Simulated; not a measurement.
# F, a composed functional: a self-consistent calculation at fixed positions

Program: an electronic-structure code (development build), plane waves with its own PAW datasets. The system is an isolated atom, molecule or cluster in a periodic box.

## Input

Lengths are in Å, energies in eV and positions fractional. Keys for the starting density, mixing and convergence are left out.

```yaml
crystal:
  lattice:
    - [11.249999, 0.0, 0.0]
    - [0.0, 10.024122, 0.0]
    - [0.0, 0.0, 10.278089]
  atoms:
    - { symbol: F, position: [0.755271, 0.513983, 0.630627] }
kpoints:
  mp_grid: { grid: [1, 1, 1], shift: [0.0, 0.0, 0.0] }
magnetization:
  spin_polarized: false
scf:
  occupations: { method: cold, width: 0.0755 }
  lower_state_search: "off"
hamiltonian:
  pseudopotentials: { kind: paw }
  xc: { exchange: r2scan, correlation: pbesol }
basis:
  ecutwfc: 500
```

## Result

- Free energy: -805.9538 eV per cell, -805.9538 eV per atom (its zero depends on the PAW datasets)
- Energy extrapolated to zero smearing: -805.9473 eV per cell
- Valence electrons: 7
- k-points at the start of the run: 1
- Spin: not polarised

Electrons near each atom are the smooth valence density's integral over a sphere (radii in Å: F 0.96). The spheres may overlap, only waves up to 11 Å⁻¹ are summed, and the values aren't ionic charges.

| Atom | Electrons |
|---|---|
| F 1 | 6.28 |

Long-wave Fourier components of the smooth valence density, as its integral over the cell times exp(-iG·r), in electrons:

| h k l | d, Å | Re | Im |
|---|---|---|---|
| 1 0 0 | 11.250 | 0.23 | 6.85 |
| 0 0 1 | 10.278 | -4.65 | 4.99 |
| 0 1 0 | 10.024 | -6.79 | 0.60 |
| 1 0 1 | 7.588 | -5.03 | -4.39 |
| 1 0 -1 | 7.588 | 4.73 | -4.71 |
| 1 1 0 | 7.484 | -0.81 | -6.62 |
| 1 -1 0 | 7.484 | 0.36 | -6.66 |
| 0 1 1 | 7.176 | 4.08 | -5.24 |
| 0 1 -1 | 7.176 | 4.94 | 4.45 |
| 1 1 1 | 6.050 | 5.26 | 3.83 |
| 1 1 -1 | 6.050 | -4.19 | 4.98 |
| 1 -1 1 | 6.050 | 4.51 | 4.69 |
| 1 -1 -1 | 6.050 | -4.99 | 4.17 |
| 2 0 0 | 5.625 | -6.42 | 0.43 |

This state isn't known to be the ground state.
